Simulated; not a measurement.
# LaRh2Sb2, a composed functional: a self-consistent calculation at fixed positions

Program: an electronic-structure code (development build), plane waves with its own PAW datasets. The cell is a known structure type with other elements put in, at an estimated volume. It was generated, and needn't be a real material.

## Input

Lengths are in Å, energies in eV and positions fractional. Keys for the starting density, mixing and convergence are left out.

```yaml
crystal:
  lattice:
    - [4.627702, 0.0, 0.0]
    - [-2.313851, 4.007711, 0.0]
    - [0.0, 0.0, 7.612887]
  atoms:
    - { symbol: La, position: [0.0, 0.0, 0.0] }
    - { symbol: Rh, position: [0.3333, 0.6667, 0.62] }
    - { symbol: Rh, position: [0.6667, 0.3333, 0.38] }
    - { symbol: Sb, position: [0.3333, 0.6667, 0.26] }
    - { symbol: Sb, position: [0.6667, 0.3333, 0.74] }
kpoints:
  mp_grid: { grid: [5, 5, 3], shift: [0.0, 0.0, 0.5] }
magnetization:
  spin_polarized: false
scf:
  occupations: { method: fermi_dirac }
  lower_state_search: "off"
hamiltonian:
  pseudopotentials: { kind: paw }
  xc: { exchange: r2scan, correlation: pbesol }
basis:
  ecutwfc: 500
```

## Result

- Free energy: -32140.5562 eV per cell, -6428.1112 eV per atom (its zero depends on the PAW datasets)
- Energy extrapolated to zero smearing: -32140.4932 eV per cell
- Valence electrons: 75
- k-points at the start of the run: 24
- Spin: not polarised

Electrons near each atom are the smooth valence density's integral over a sphere (radii in Å: La 1.40, Rh 1.40, Sb 1.40). The spheres may overlap, only waves up to 11 Å⁻¹ are summed, and the values aren't ionic charges.

| Atom | Electrons |
|---|---|
| La 1 | 8.09 |
| Rh 2 | 15.99 |
| Rh 3 | 15.99 |
| Sb 4 | 13.15 |
| Sb 5 | 13.15 |

Long-wave Fourier components of the smooth valence density, as its integral over the cell times exp(-iG·r), in electrons:

| h k l | d, Å | Re | Im |
|---|---|---|---|
| 0 0 1 | 7.613 | -15.7 | 0.00 |
| 0 1 0 | 4.008 | -18.0 | 0.00 |
| 1 0 0 | 4.008 | -18.0 | 0.00 |
| 1 -1 0 | 4.008 | -18.0 | 0.00 |
| 0 0 2 | 3.806 | -13.8 | 0.00 |
| 0 1 1 | 3.546 | 17.4 | 0.00 |
| 0 1 -1 | 3.546 | 11.4 | 0.00 |
| 1 0 1 | 3.546 | 11.4 | 0.00 |
| 1 0 -1 | 3.546 | 17.4 | 0.00 |
| 1 -1 1 | 3.546 | 17.4 | 0.00 |
| 1 -1 -1 | 3.546 | 11.4 | 0.00 |
| 0 1 2 | 2.760 | 26.5 | 0.00 |
| 0 1 -2 | 2.760 | -4.44 | 0.00 |
| 1 0 2 | 2.760 | -4.44 | 0.00 |

This state isn't known to be the ground state.
